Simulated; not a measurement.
# O2N4H8C2, r2SCAN: a self-consistent calculation at fixed positions

Program: an electronic-structure code (development build), plane waves with its own PAW datasets. The cell is a crystal's, with a point defect. It was generated, and needn't be a real material.

## Input

Lengths are in Å, energies in eV and positions fractional. Keys for the starting density, mixing and convergence are left out.

```yaml
crystal:
  lattice:
    - [5.823957, 0.033366, 0.035284]
    - [0.033366, 5.425535, 0.134574]
    - [0.029642, 0.113054, 4.549505]
  atoms:
    - { symbol: O, position: [0.00382, 0.509402, 0.587509] }
    - { symbol: O, position: [0.497127, 0.000267, 0.406859] }
    - { symbol: "N", position: [0.152913, 0.638335, 0.181634] }
    - { symbol: "N", position: [0.637927, 0.853337, 0.823277] }
    - { symbol: "N", position: [0.857255, 0.351864, 0.181397] }
    - { symbol: "N", position: [0.354009, 0.14833, 0.828262] }
    - { symbol: H, position: [0.255533, 0.7656, 0.294314] }
    - { symbol: H, position: [0.755728, 0.747042, 0.723336] }
    - { symbol: H, position: [0.743228, 0.241928, 0.286916] }
    - { symbol: H, position: [0.243208, 0.247005, 0.717234] }
    - { symbol: H, position: [0.142189, 0.647111, 0.971963] }
    - { symbol: H, position: [0.640406, 0.857379, 0.023695] }
    - { symbol: H, position: [0.860205, 0.355822, 0.970568] }
    - { symbol: C, position: [0.359852, 0.140033, 0.034937] }
    - { symbol: H, position: [0.993227, 0.503829, 0.33189] }
    - { symbol: C, position: [0.501065, 0.007127, 0.672648] }
kpoints:
  mp_grid: { grid: [3, 4, 4], shift: [0.5, 0.5, 0.0] }
magnetization:
  spin_polarized: false
scf:
  occupations: { method: fermi_dirac }
hamiltonian:
  pseudopotentials: { kind: paw }
  xc: r2scan
basis:
  ecutwfc: 500
```

## Result

- Free energy: -3286.6510 eV per cell, -205.4157 eV per atom (its zero depends on the PAW datasets)
- Energy extrapolated to zero smearing: -3286.5505 eV per cell
- Valence electrons: 48
- k-points at the start of the run: 24
- Spin: not polarised

Electrons near each atom are the smooth valence density's integral over a sphere (radii in Å: O 0.95, N 1.02, H 0.66, C 1.06). The spheres may overlap, only waves up to 11 Å⁻¹ are summed, and the values aren't ionic charges.

| Atom | Electrons |
|---|---|
| O 1 | 5.53 |
| O 2 | 6.06 |
| N 3 | 5.16 |
| N 4 | 5.78 |
| N 5 | 5.26 |
| N 6 | 6.58 |
| H 7 | 0.86 |
| H 8 | 0.94 |
| H 9 | 1.00 |
| H 10 | 0.97 |
| H 11 | 1.07 |
| H 12 | 1.17 |
| H 13 | 1.08 |
| C 14 | 5.49 |
| H 15 | 0.87 |
| C 16 | 5.83 |

Long-wave Fourier components of the smooth valence density, as its integral over the cell times exp(-iG·r), in electrons:

| h k l | d, Å | Re | Im |
|---|---|---|---|
| 1 0 0 | 5.823 | -4.00 | -2.38 |
| 0 1 0 | 5.420 | 3.59 | -1.87 |
| 0 0 1 | 4.545 | 1.37 | 0.50 |
| 1 1 0 | 3.990 | -22.6 | 0.19 |
| 1 -1 0 | 3.945 | -20.2 | -1.84 |
| 1 0 1 | 3.604 | -1.41 | -6.69 |
| 0 1 1 | 3.571 | -0.37 | 3.31 |
| 1 0 -1 | 3.562 | -0.07 | 3.68 |
| 0 1 -1 | 3.401 | 1.43 | -6.75 |
| 1 1 1 | 3.067 | 3.63 | -11.0 |
| 1 -1 -1 | 3.021 | 6.49 | -9.45 |
| 1 -1 1 | 2.939 | 5.80 | 6.76 |
| 1 1 -1 | 2.934 | 4.09 | 9.89 |
| 2 0 0 | 2.912 | 5.04 | 1.68 |

This state isn't known to be the ground state.
